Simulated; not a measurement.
# K2Zn8As6, PBE: a self-consistent calculation at fixed positions

Program: an electronic-structure code (development build), plane waves with its own PAW datasets. The cell is a slab in vacuum. It was generated, and needn't be a real material.

## Input

Lengths are in Å, energies in eV and positions fractional. Keys for the starting density, mixing and convergence are left out.

```yaml
crystal:
  lattice:
    - [11.643857, 0.0, 0.0]
    - [-0.771783, 4.304565, 0.0]
    - [0.0, 0.0, 23.7544929]
  atoms:
    - { symbol: K, position: [0.480458, 0.840854, 0.44635793] }
    - { symbol: K, position: [0.432921, 0.282473, 0.60957899] }
    - { symbol: Zn, position: [0.287079, 0.23564, 0.38368546] }
    - { symbol: Zn, position: [0.205277, 0.743455, 0.55463087] }
    - { symbol: Zn, position: [0.716644, 0.952259, 0.35782705] }
    - { symbol: Zn, position: [0.654888, 0.466663, 0.5092019] }
    - { symbol: Zn, position: [0.88928, 0.525184, 0.42164532] }
    - { symbol: Zn, position: [0.830669, 0.01833, 0.57549861] }
    - { symbol: Zn, position: [0.050964, 0.108364, 0.49804576] }
    - { symbol: Zn, position: [0.963933, 0.653885, 0.64217296] }
    - { symbol: As, position: [0.676547, 0.423754, 0.41612644] }
    - { symbol: As, position: [0.583173, 0.971703, 0.56542547] }
    - { symbol: As, position: [0.294652, 0.37298, 0.48937047] }
    - { symbol: As, position: [0.220617, 0.692683, 0.63993529] }
    - { symbol: As, position: [0.004271, 0.153499, 0.37935506] }
    - { symbol: As, position: [0.931509, 0.577602, 0.53356988] }
kpoints:
  mp_grid: { grid: [2, 4, 1], shift: [0.0, 0.0, 0.0] }
magnetization:
  spin_polarized: false
scf:
  occupations: { method: fermi_dirac }
  lower_state_search: "off"
hamiltonian:
  pseudopotentials: { kind: paw }
  xc: pbe
efield:
  axis: 3
  dipole_correction: true
basis:
  ecutwfc: 420
```

## Result

- Free energy: -58759.2047 eV per cell, -3672.4503 eV per atom (its zero depends on the PAW datasets)
- Energy extrapolated to zero smearing: -58759.0771 eV per cell
- Valence electrons: 204
- k-points at the start of the run: 6
- Spin: not polarised

Electrons near each atom are the smooth valence density's integral over a sphere (radii in Å: K 1.40, Zn 1.40, As 1.40). The spheres may overlap, only waves up to 11 Å⁻¹ are summed, and the values aren't ionic charges.

| Atom | Electrons |
|---|---|
| K 1 | 7.92 |
| K 2 | 7.93 |
| Zn 3 | 10.88 |
| Zn 4 | 11.49 |
| Zn 5 | 10.91 |
| Zn 6 | 11.26 |
| Zn 7 | 11.15 |
| Zn 8 | 10.96 |
| Zn 9 | 10.95 |
| Zn 10 | 10.87 |
| As 11 | 14.18 |
| As 12 | 13.94 |
| As 13 | 13.89 |
| As 14 | 14.07 |
| As 15 | 13.72 |
| As 16 | 14.03 |

Long-wave Fourier components of the smooth valence density, as its integral over the cell times exp(-iG·r), in electrons:

| h k l | d, Å | Re | Im |
|---|---|---|---|
| 0 0 1 | 23.755 | -171 | 0.95 |
| 0 0 2 | 11.877 | 93.0 | -1.49 |
| 1 0 0 | 11.461 | 19.7 | 8.13 |
| 1 0 1 | 10.322 | 1.29 | -5.60 |
| 1 0 -1 | 10.322 | -29.3 | -10.7 |
| 1 0 2 | 8.247 | -17.2 | 4.95 |
| 1 0 -2 | 8.247 | 20.1 | 9.45 |
| 0 0 3 | 7.918 | -12.9 | 3.02 |
| 1 0 3 | 6.515 | 15.9 | -3.55 |
| 1 0 -3 | 6.515 | 0.17 | -3.30 |
| 0 0 4 | 5.939 | -31.3 | -7.89 |
| 2 0 0 | 5.731 | -8.89 | -0.76 |
| 2 0 1 | 5.571 | 3.25 | 6.87 |
| 2 0 -1 | 5.571 | 8.26 | -4.47 |

This state isn't known to be the ground state.
